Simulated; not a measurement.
# BaSm2NiO5, PBE: a self-consistent calculation at fixed positions

Program: an electronic-structure code (development build), plane waves with its own PAW datasets. The cell matches entry 2002377 of the Crystallography Open Database, at 0.961 times its volume per atom.

## Input

Lengths are in Å, energies in eV and positions fractional. Keys for the starting density, mixing and convergence are left out.

```yaml
crystal:
  lattice:
    - [-1.87774514, 2.89836391, 5.7029935]
    - [1.87774514, -2.89836391, 5.7029935]
    - [1.87774514, 2.89836391, -5.7029935]
  atoms:
    - { symbol: Ba, position: [0.0, 0.0, 0.0] }
    - { symbol: Sm, position: [0.7025, 0.2025, 0.5], spin: 5.0 }
    - { symbol: Sm, position: [0.2975, 0.7975, 0.5], spin: 5.0 }
    - { symbol: Ni, position: [0.5, 0.5, 0.0], spin: 2.0 }
    - { symbol: O, position: [0.115, 0.354, 0.761] }
    - { symbol: O, position: [0.593, 0.354, 0.239] }
    - { symbol: O, position: [0.885, 0.646, 0.239] }
    - { symbol: O, position: [0.407, 0.646, 0.761] }
    - { symbol: O, position: [0.5, 0.0, 0.5] }
kpoints:
  mp_grid: { grid: [4, 5, 6], shift: [0.5, 0.0, 0.0] }
magnetization:
  spin_polarized: true
scf:
  occupations: { method: gaussian, width: 0.0192 }
hamiltonian:
  pseudopotentials: { kind: paw }
  xc: pbe
total_charge: 1
basis:
  ecutwfc: 420
```

## Result

- Free energy: -31137.5749 eV per cell, -3459.7305 eV per atom (its zero depends on the PAW datasets)
- Energy extrapolated to zero smearing: -31137.5740 eV per cell
- Valence electrons: 89
- k-points at the start of the run: 60 (the crystal's symmetry wasn't imposed)
- Spin: collinear
- Total spin moment of the cell: about 10.9 μB

Electrons near each atom are the smooth valence density's integral over a sphere (radii in Å: Ba 1.40, Sm 1.40, Ni 1.38, O 0.95). The spheres may overlap, only waves up to 11 Å⁻¹ are summed, and the values aren't ionic charges. The spin moments are the program's own, from other spheres that don't overlap.

| Atom | Electrons | Spin moment, μB |
|---|---|---|
| Ba 1 | 7.31 | 0.00 |
| Sm 2 | 13.75 | 4.83 |
| Sm 3 | 13.75 | 4.83 |
| Ni 4 | 17.95 | 1.00 |
| O 5 | 5.61 | -0.04 |
| O 6 | 5.61 | -0.04 |
| O 7 | 5.61 | -0.04 |
| O 8 | 5.61 | -0.04 |
| O 9 | 5.74 | -0.07 |

Long-wave Fourier components of the smooth valence density, as its integral over the cell times exp(-iG·r), in electrons:

| h k l | d, Å | Re | Im |
|---|---|---|---|
| 1 1 -1 | 5.703 | 1.70 | 0.00 |
| 0 1 -1 | 5.168 | -23.2 | 0.00 |
| 1 0 0 | 5.168 | -23.2 | 0.00 |
| 0 1 0 | 3.567 | -11.2 | 0.00 |
| 1 0 -1 | 3.567 | -11.2 | 0.00 |
| 1 2 -2 | 3.179 | 0.90 | 0.00 |
| 2 1 -1 | 3.179 | 0.90 | 0.00 |
| 0 0 1 | 3.152 | -4.12 | 0.00 |
| 1 -1 0 | 3.152 | -4.12 | 0.00 |
| 1 -1 1 | 2.898 | 19.9 | 0.00 |
| 2 2 -2 | 2.852 | 11.5 | 0.00 |
| 0 2 -1 | 2.759 | 24.4 | 0.00 |
| 1 1 0 | 2.759 | 24.4 | 0.00 |
| 1 1 -2 | 2.759 | 24.4 | 0.00 |

This state isn't known to be the ground state. An open f shell has many self-consistent states, and a run often ends in a higher one.
